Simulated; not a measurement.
# TlPb, PBE with spin-orbit coupling: a self-consistent calculation at fixed positions

Program: an electronic-structure code (development build), plane waves with its own PAW datasets. The cell is a known structure type with other elements put in, at an estimated volume, with no exact symmetry. It was generated, and needn't be a real material.

## Input

Lengths are in Å, energies in eV and positions fractional. Keys for the starting density, mixing and convergence are left out.

```yaml
crystal:
  lattice:
    - [3.80874486, 0.0262533, -0.01243222]
    - [0.0262533, 3.85265643, -0.07174817]
    - [-0.01243222, -0.07174817, 3.910773]
  atoms:
    - { symbol: Tl, position: [0.518816, 0.526758, 0.51604] }
    - { symbol: Pb, position: [0.080618, 0.946556, 0.090388] }
kpoints:
  mp_grid: { grid: [5, 5, 5], shift: [0.5, 0.5, 0.0] }
magnetization:
  noncollinear: true
  spin_orbit: true
scf:
  occupations: { method: methfessel_paxton, width: 0.0129 }
hamiltonian:
  pseudopotentials: { kind: paw_fr }
  xc: pbe
basis:
  ecutwfc: 420
```

## Result

- Free energy: -23424.6905 eV per cell, -11712.3453 eV per atom (its zero depends on the PAW datasets)
- Energy extrapolated to zero smearing: -23424.6905 eV per cell
- Valence electrons: 27
- k-points at the start of the run: 63
- Spin: spinor wavefunctions, with every site's spin moment under 0.01 μB

Electrons near each atom are the smooth valence density's integral over a sphere (radii in Å: Tl 1.40, Pb 1.40). The spheres may overlap, only waves up to 11 Å⁻¹ are summed, and the values aren't ionic charges.

| Atom | Electrons |
|---|---|
| Tl 1 | 11.34 |
| Pb 2 | 12.05 |

Long-wave Fourier components of the smooth valence density, as its integral over the cell times exp(-iG·r), in electrons:

| h k l | d, Å | Re | Im |
|---|---|---|---|
| 0 0 1 | 3.909 | -0.78 | -4.15 |
| 0 1 0 | 3.850 | 0.26 | 4.50 |
| 1 0 0 | 3.808 | -0.44 | -3.46 |
| 0 1 -1 | 2.795 | 10.6 | 4.99 |
| 1 0 -1 | 2.736 | 12.9 | 0.30 |
| 1 1 0 | 2.726 | 12.6 | -2.89 |
| 1 0 1 | 2.720 | 9.18 | -7.21 |
| 0 1 1 | 2.694 | 12.3 | -3.14 |
| 1 -1 0 | 2.690 | 10.4 | -4.62 |
| 1 1 -1 | 2.269 | 0.18 | 2.90 |
| 1 -1 1 | 2.238 | -3.78 | -4.82 |
| 1 1 1 | 2.205 | -0.47 | -1.67 |
| 1 -1 -1 | 2.194 | 0.36 | -2.02 |
| 0 0 2 | 1.954 | 5.24 | -4.40 |

This state isn't known to be the ground state.
